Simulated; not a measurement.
# Rb2RhO2, revPBE: a self-consistent calculation at fixed positions

Program: an electronic-structure code (development build), plane waves with its own PAW datasets. The cell is a known structure type with other elements put in, at an estimated volume. It was generated, and needn't be a real material.

## Input

Lengths are in Å, energies in eV and positions fractional. Keys for the starting density, mixing and convergence are left out.

```yaml
crystal:
  lattice:
    - [0.0, 4.14495901, 0.0]
    - [4.14495901, 0.0, 0.0]
    - [2.07247901, 2.07247901, -6.73125858]
  atoms:
    - { symbol: Rb, position: [0.6574, 0.6574, 0.6852] }
    - { symbol: Rb, position: [0.3426, 0.3426, 0.3148] }
    - { symbol: Rh, position: [0.0, 0.0, 0.0] }
    - { symbol: O, position: [0.8686, 0.8686, 0.2628] }
    - { symbol: O, position: [0.1314, 0.1314, 0.7372] }
kpoints:
  mp_grid: { grid: [5, 5, 3], shift: [0.0, 0.0, 0.0] }
magnetization:
  spin_polarized: false
scf:
  occupations: { method: gaussian, width: 0.0381 }
  lower_state_search: "off"
hamiltonian:
  pseudopotentials: { kind: paw }
  xc: revpbe
basis:
  ecutwfc: 420
```

## Result

- Free energy: -14088.9864 eV per cell, -2817.7973 eV per atom (its zero depends on the PAW datasets)
- Energy extrapolated to zero smearing: -14088.9806 eV per cell
- Valence electrons: 47
- k-points at the start of the run: 24
- Spin: not polarised

Electrons near each atom are the smooth valence density's integral over a sphere (radii in Å: Rb 1.40, Rh 1.40, O 0.95). The spheres may overlap, only waves up to 11 Å⁻¹ are summed, and the values aren't ionic charges.

| Atom | Electrons |
|---|---|
| Rb 1 | 7.50 |
| Rb 2 | 7.50 |
| Rh 3 | 16.96 |
| O 4 | 5.66 |
| O 5 | 5.66 |

Long-wave Fourier components of the smooth valence density, as its integral over the cell times exp(-iG·r), in electrons:

| h k l | d, Å | Re | Im |
|---|---|---|---|
| 0 0 1 | 6.731 | 8.66 | 0.00 |
| 0 1 1 | 3.961 | 13.6 | 0.00 |
| 1 0 1 | 3.961 | 13.6 | 0.00 |
| 0 1 0 | 3.961 | 13.6 | 0.00 |
| 1 0 0 | 3.961 | 13.6 | 0.00 |
| 0 0 2 | 3.366 | -4.27 | 0.00 |
| 0 1 2 | 3.045 | 12.0 | 0.00 |
| 0 1 -1 | 3.045 | 12.0 | 0.00 |
| 1 0 2 | 3.045 | 12.0 | 0.00 |
| 1 0 -1 | 3.045 | 12.0 | 0.00 |
| 1 1 1 | 2.931 | 27.2 | 0.00 |
| 1 -1 0 | 2.931 | 27.2 | 0.00 |
| 1 -1 1 | 2.687 | 5.85 | 0.00 |
| 1 -1 -1 | 2.687 | 5.85 | 0.00 |

This state isn't known to be the ground state.
